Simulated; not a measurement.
# LaS, PBE with spin-orbit coupling: a self-consistent calculation at fixed positions

Program: an electronic-structure code (development build), plane waves with its own PAW datasets. The cell is a known structure type with other elements put in, at an estimated volume, with no exact symmetry. It was generated, and needn't be a real material.

## Input

Lengths are in Å, energies in eV and positions fractional. Keys for the starting density, mixing and convergence are left out.

```yaml
crystal:
  lattice:
    - [3.85016846, 0.08405845, -0.04162775]
    - [0.08405845, 3.838727, -0.06565846]
    - [-0.04284835, -0.0675829, 3.98219125]
  atoms:
    - { symbol: La, position: [0.4772, 0.53648, 0.462754] }
    - { symbol: S, position: [0.980318, 0.958296, 0.044405] }
kpoints:
  mp_grid: { grid: [5, 5, 5], shift: [0.0, 0.0, 0.5] }
magnetization:
  noncollinear: true
  spin_orbit: true
scf:
  occupations: { method: fermi_dirac, width: 0.0662 }
hamiltonian:
  pseudopotentials: { kind: paw_fr }
  xc: pbe
basis:
  ecutwfc: 420
```

## Result

- Free energy: -7160.5975 eV per cell, -3580.2988 eV per atom (its zero depends on the PAW datasets)
- Energy extrapolated to zero smearing: -7160.5807 eV per cell
- Valence electrons: 17
- k-points at the start of the run: 63
- Spin: spinor wavefunctions, with every site's spin moment under 0.01 μB

Electrons near each atom are the smooth valence density's integral over a sphere (radii in Å: La 1.40, S 1.32). The spheres may overlap, only waves up to 11 Å⁻¹ are summed, and the values aren't ionic charges.

| Atom | Electrons |
|---|---|
| La 1 | 8.15 |
| S 2 | 5.22 |

Long-wave Fourier components of the smooth valence density, as its integral over the cell times exp(-iG·r), in electrons:

| h k l | d, Å | Re | Im |
|---|---|---|---|
| 0 0 1 | 3.980 | -1.99 | -2.49 |
| 1 0 0 | 3.847 | -1.87 | -0.34 |
| 0 1 0 | 3.834 | -1.87 | 2.30 |
| 0 1 -1 | 2.808 | 5.15 | -0.37 |
| 1 0 -1 | 2.795 | 5.61 | 0.59 |
| 1 1 0 | 2.776 | 5.54 | 0.56 |
| 1 0 1 | 2.738 | 5.30 | 0.89 |
| 0 1 1 | 2.716 | 5.49 | -0.02 |
| 1 -1 0 | 2.659 | 4.95 | 0.85 |
| 1 1 -1 | 2.320 | -1.12 | 1.52 |
| 1 1 1 | 2.236 | -0.86 | -0.18 |
| 1 -1 1 | 2.220 | -0.64 | -1.58 |
| 1 -1 -1 | 2.202 | -0.85 | -0.12 |
| 0 0 2 | 1.990 | 1.92 | 0.27 |

This state isn't known to be the ground state.
